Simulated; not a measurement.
# F7La2Re, HSE06: a self-consistent calculation at fixed positions

Program: an electronic-structure code (development build), plane waves with its own PAW datasets. The system is an isolated atom, molecule or cluster in a periodic box.

## Input

Lengths are in Å, energies in eV and positions fractional. Keys for the starting density, mixing and convergence are left out.

```yaml
crystal:
  lattice:
    - [13.037606, 0.0, 0.0]
    - [0.0, 12.126761, 0.0]
    - [0.0, 0.0, 14.959317]
  atoms:
    - { symbol: F, position: [0.56389619, 0.516337456, 0.537348112] }
    - { symbol: La, position: [0.535488471, 0.496916816, 0.409427633] }
    - { symbol: F, position: [0.582083436, 0.339877147, 0.411709133] }
    - { symbol: F, position: [0.497562794, 0.660122853, 0.393283326] }
    - { symbol: F, position: [0.683867641, 0.529463492, 0.37445446] }
    - { symbol: F, position: [0.395128213, 0.441901186, 0.437643667] }
    - { symbol: F, position: [0.492826942, 0.480252607, 0.275521208] }
    - { symbol: Re, position: [0.614016568, 0.527088447, 0.660552029], spin: 2 }
    - { symbol: F, position: [0.457618906, 0.482097382, 0.699950097] }
    - { symbol: La, position: [0.316132359, 0.431797561, 0.724478792] }
kpoints:
  mp_grid: { grid: [1, 1, 1], shift: [0, 0, 0] }
magnetization:
  spin_polarized: true
scf:
  occupations: { method: gaussian, width: 0.0317 }
hamiltonian:
  pseudopotentials: { kind: paw }
  xc: hse06
basis:
  ecutwfc: 420
```

## Result

- Free energy: -29025.6270 eV per cell, -2902.5627 eV per atom (its zero depends on the PAW datasets)
- Energy extrapolated to zero smearing: -29025.6270 eV per cell
- Valence electrons: 86
- k-points at the start of the run: 1
- Spin: collinear
- Total spin moment of the cell: about 6.0 μB

Electrons near each atom are the smooth valence density's integral over a sphere (radii in Å: F 0.96, La 1.40, Re 1.40). The spheres may overlap, only waves up to 11 Å⁻¹ are summed, and the values aren't ionic charges. The spin moments are the program's own, from other spheres that don't overlap.

| Atom | Electrons | Spin moment, μB |
|---|---|---|
| F 1 | 6.91 | 0.12 |
| La 2 | 9.24 | -0.13 |
| F 3 | 6.73 | -0.22 |
| F 4 | 6.69 | -0.27 |
| F 5 | 6.73 | -0.15 |
| F 6 | 6.77 | -0.12 |
| F 7 | 6.73 | -0.12 |
| Re 8 | 13.16 | 2.32 |
| F 9 | 6.83 | 0.05 |
| La 10 | 8.37 | 0.14 |

Long-wave Fourier components of the smooth valence density, as its integral over the cell times exp(-iG·r), in electrons:

| h k l | d, Å | Re | Im |
|---|---|---|---|
| 0 0 1 | 14.959 | -51.2 | 1.07 |
| 1 0 0 | 13.038 | -66.7 | 9.12 |
| 0 1 0 | 12.127 | -74.7 | -3.83 |
| 1 0 1 | 9.829 | 48.3 | -7.10 |
| 1 0 -1 | 9.829 | 34.2 | -14.2 |
| 0 1 1 | 9.420 | 45.3 | -2.72 |
| 0 1 -1 | 9.420 | 41.7 | 4.82 |
| 1 1 0 | 8.880 | 52.4 | -6.53 |
| 1 -1 0 | 8.880 | 62.5 | -9.89 |
| 1 1 1 | 7.636 | -38.8 | 3.65 |
| 1 1 -1 | 7.636 | -27.6 | 13.9 |
| 1 -1 1 | 7.636 | -41.0 | 14.2 |
| 1 -1 -1 | 7.636 | -30.7 | 5.19 |
| 0 0 2 | 7.480 | -6.75 | 13.6 |

This state isn't known to be the ground state.
